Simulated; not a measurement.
# Co10Zn10Na2F2, r2SCAN: a self-consistent calculation at fixed positions

Program: an electronic-structure code (development build), plane waves with its own PAW datasets. The cell is a stack of two films. It was generated, and needn't be a real material.

## Input

Lengths are in Å, energies in eV and positions fractional. Keys for the starting density, mixing and convergence are left out.

```yaml
crystal:
  lattice:
    - [3.082072, -0.037823, -0.01852]
    - [0.046415, -3.789262, -0.024086]
    - [-0.166769, 0.176747, 27.614636]
  atoms:
    - { symbol: Co, position: [0.740652, 0.364161, 0.016392] }
    - { symbol: Co, position: [0.767725, 0.360471, 0.098704] }
    - { symbol: Co, position: [0.777785, 0.351846, 0.182087] }
    - { symbol: Co, position: [0.761238, 0.390913, 0.26475] }
    - { symbol: Co, position: [0.719687, 0.398124, 0.34732] }
    - { symbol: Co, position: [0.722908, 0.371138, 0.429236] }
    - { symbol: Co, position: [0.679607, 0.387666, 0.507226] }
    - { symbol: Co, position: [0.756125, 0.361961, 0.590244] }
    - { symbol: Co, position: [0.748199, 0.369739, 0.677755] }
    - { symbol: Co, position: [0.749402, 0.37565, 0.753168] }
    - { symbol: Zn, position: [0.227843, 0.852025, 0.064504] }
    - { symbol: Zn, position: [0.238836, 0.86715, 0.145249] }
    - { symbol: Zn, position: [0.22147, 0.865293, 0.221547] }
    - { symbol: Zn, position: [0.233756, 0.879808, 0.304952] }
    - { symbol: Zn, position: [0.240461, 0.860361, 0.390667] }
    - { symbol: Zn, position: [0.231158, 0.858682, 0.469388] }
    - { symbol: Zn, position: [0.299226, 0.861016, 0.556628] }
    - { symbol: Zn, position: [0.281571, 0.852754, 0.627245] }
    - { symbol: Zn, position: [0.197215, 0.844084, 0.712653] }
    - { symbol: Zn, position: [0.273354, 0.898248, 0.795202] }
    - { symbol: Na, position: [0.762874, 0.542006, 0.872758] }
    - { symbol: Na, position: [0.264109, 0.993448, 0.953352] }
    - { symbol: F, position: [0.741278, 0.011363, 0.868512] }
    - { symbol: F, position: [0.269963, 0.534616, 0.952198] }
kpoints:
  mp_grid: { grid: [6, 5, 1], shift: [0.5, 0.0, 0.5] }
magnetization:
  spin_polarized: false
scf:
  occupations: { method: fermi_dirac, width: 0.0743 }
  lower_state_search: "off"
hamiltonian:
  pseudopotentials: { kind: paw }
  xc: r2scan
basis:
  ecutwfc: 500
```

## Result

- Free energy: -89156.0932 eV per cell, -3714.8372 eV per atom (its zero depends on the PAW datasets)
- Energy extrapolated to zero smearing: -89155.7917 eV per cell
- Valence electrons: 322
- k-points at the start of the run: 15
- Spin: not polarised

Electrons near each atom are the smooth valence density's integral over a sphere (radii in Å: Co 1.39, Zn 1.40, Na 1.40, F 0.96). The spheres may overlap, only waves up to 11 Å⁻¹ are summed, and the values aren't ionic charges.

| Atom | Electrons |
|---|---|
| Co 1 | 16.34 |
| Co 2 | 16.69 |
| Co 3 | 16.74 |
| Co 4 | 16.69 |
| Co 5 | 16.68 |
| Co 6 | 16.87 |
| Co 7 | 16.81 |
| Co 8 | 16.75 |
| Co 9 | 16.83 |
| Co 10 | 16.77 |
| Zn 11 | 11.47 |
| Zn 12 | 11.79 |
| Zn 13 | 11.77 |
| Zn 14 | 11.56 |
| Zn 15 | 11.65 |
| Zn 16 | 11.68 |
| Zn 17 | 11.95 |
| Zn 18 | 11.87 |
| Zn 19 | 11.63 |
| Zn 20 | 11.21 |
| Na 21 | 9.09 |
| Na 22 | 9.26 |
| F 23 | 6.78 |
| F 24 | 6.78 |

Long-wave Fourier components of the smooth valence density, as its integral over the cell times exp(-iG·r), in electrons:

| h k l | d, Å | Re | Im |
|---|---|---|---|
| 0 0 1 | 27.611 | -24.6 | -18.0 |
| 0 0 2 | 13.806 | -5.40 | -23.8 |
| 0 0 3 | 9.204 | 5.61 | -14.2 |
| 0 0 4 | 6.903 | 7.14 | 1.87 |
| 0 0 5 | 5.522 | -0.43 | 4.20 |
| 0 0 6 | 4.602 | -9.96 | -2.95 |
| 0 0 7 | 3.945 | 6.97 | -10.6 |
| 0 1 0 | 3.788 | -35.1 | -25.4 |
| 0 1 -1 | 3.759 | 14.9 | -6.51 |
| 0 1 1 | 3.747 | 0.45 | 8.39 |
| 0 1 -2 | 3.665 | 5.82 | -8.40 |
| 0 1 2 | 3.642 | -14.7 | 1.00 |
| 0 1 -3 | 3.519 | -4.76 | -12.4 |
| 0 1 3 | 3.488 | -18.6 | -2.68 |

This state isn't known to be the ground state.
